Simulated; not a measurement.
# H4Y4C2, r2SCAN: a self-consistent calculation at fixed positions

Program: an electronic-structure code (development build), plane waves with its own PAW datasets. The cell is strained, with displaced atoms. It was generated, and needn't be a real material.

## Input

Lengths are in Å, energies in eV and positions fractional. Keys for the starting density, mixing and convergence are left out.

```yaml
crystal:
  lattice:
    - [5.407771, 3.172393, -0.11859]
    - [-1.821564, 3.205257, 0.041723]
    - [1.661601, 3.191941, 6.12381]
  atoms:
    - { symbol: H, position: [0.358982, 0.635877, 0.615311] }
    - { symbol: H, position: [0.864211, 0.183918, 0.610024] }
    - { symbol: H, position: [0.093559, 0.746568, 0.439762] }
    - { symbol: H, position: [0.611546, 0.318326, 0.431956] }
    - { symbol: "Y", position: [0.085794, 0.327681, 0.222843] }
    - { symbol: "Y", position: [0.543353, 0.82871, 0.235995] }
    - { symbol: "Y", position: [0.449233, 0.147776, 0.751759] }
    - { symbol: "Y", position: [0.932321, 0.660845, 0.782391] }
    - { symbol: C, position: [0.022554, 0.079862, 0.004085] }
    - { symbol: C, position: [0.502526, 0.553244, 0.99031] }
kpoints:
  mp_grid: { grid: [3, 5, 3], shift: [0.5, 0.5, 0.5] }
magnetization:
  spin_polarized: false
scf:
  occupations: { method: fermi_dirac }
  lower_state_search: "off"
hamiltonian:
  pseudopotentials: { kind: paw }
  xc: r2scan
total_charge: 1
basis:
  ecutwfc: 500
```

## Result

- Free energy: -16019.9063 eV per cell, -1601.9906 eV per atom (its zero depends on the PAW datasets)
- Energy extrapolated to zero smearing: -16019.8229 eV per cell
- Valence electrons: 55
- k-points at the start of the run: 23
- Spin: not polarised

Electrons near each atom are the smooth valence density's integral over a sphere (radii in Å: H 0.66, Y 1.40, C 1.06). The spheres may overlap, only waves up to 11 Å⁻¹ are summed, and the values aren't ionic charges.

| Atom | Electrons |
|---|---|
| H 1 | 0.70 |
| H 2 | 0.68 |
| H 3 | 0.68 |
| H 4 | 0.71 |
| Y 5 | 8.95 |
| Y 6 | 8.79 |
| Y 7 | 8.91 |
| Y 8 | 8.84 |
| C 9 | 3.61 |
| C 10 | 3.64 |

Long-wave Fourier components of the smooth valence density, as its integral over the cell times exp(-iG·r), in electrons:

| h k l | d, Å | Re | Im |
|---|---|---|---|
| 0 0 1 | 6.158 | 8.45 | 0.65 |
| 1 0 0 | 5.671 | -1.16 | -1.63 |
| 1 0 1 | 5.502 | -0.86 | -0.28 |
| 0 1 1 | 3.553 | -0.76 | 0.36 |
| 0 1 0 | 3.509 | -0.39 | -0.29 |
| 1 0 -1 | 3.494 | 3.26 | -0.43 |
| 1 0 2 | 3.377 | -0.27 | 1.43 |
| 1 1 1 | 3.197 | -12.6 | -3.51 |
| 1 -1 0 | 3.157 | 0.33 | 2.16 |
| 2 0 1 | 3.133 | -10.2 | -0.35 |
| 0 0 2 | 3.079 | -14.3 | -0.74 |
| 1 -1 -1 | 2.854 | -12.5 | 3.31 |
| 1 1 2 | 2.838 | 16.7 | -1.34 |
| 1 1 0 | 2.837 | -9.12 | -1.92 |

This state isn't known to be the ground state.
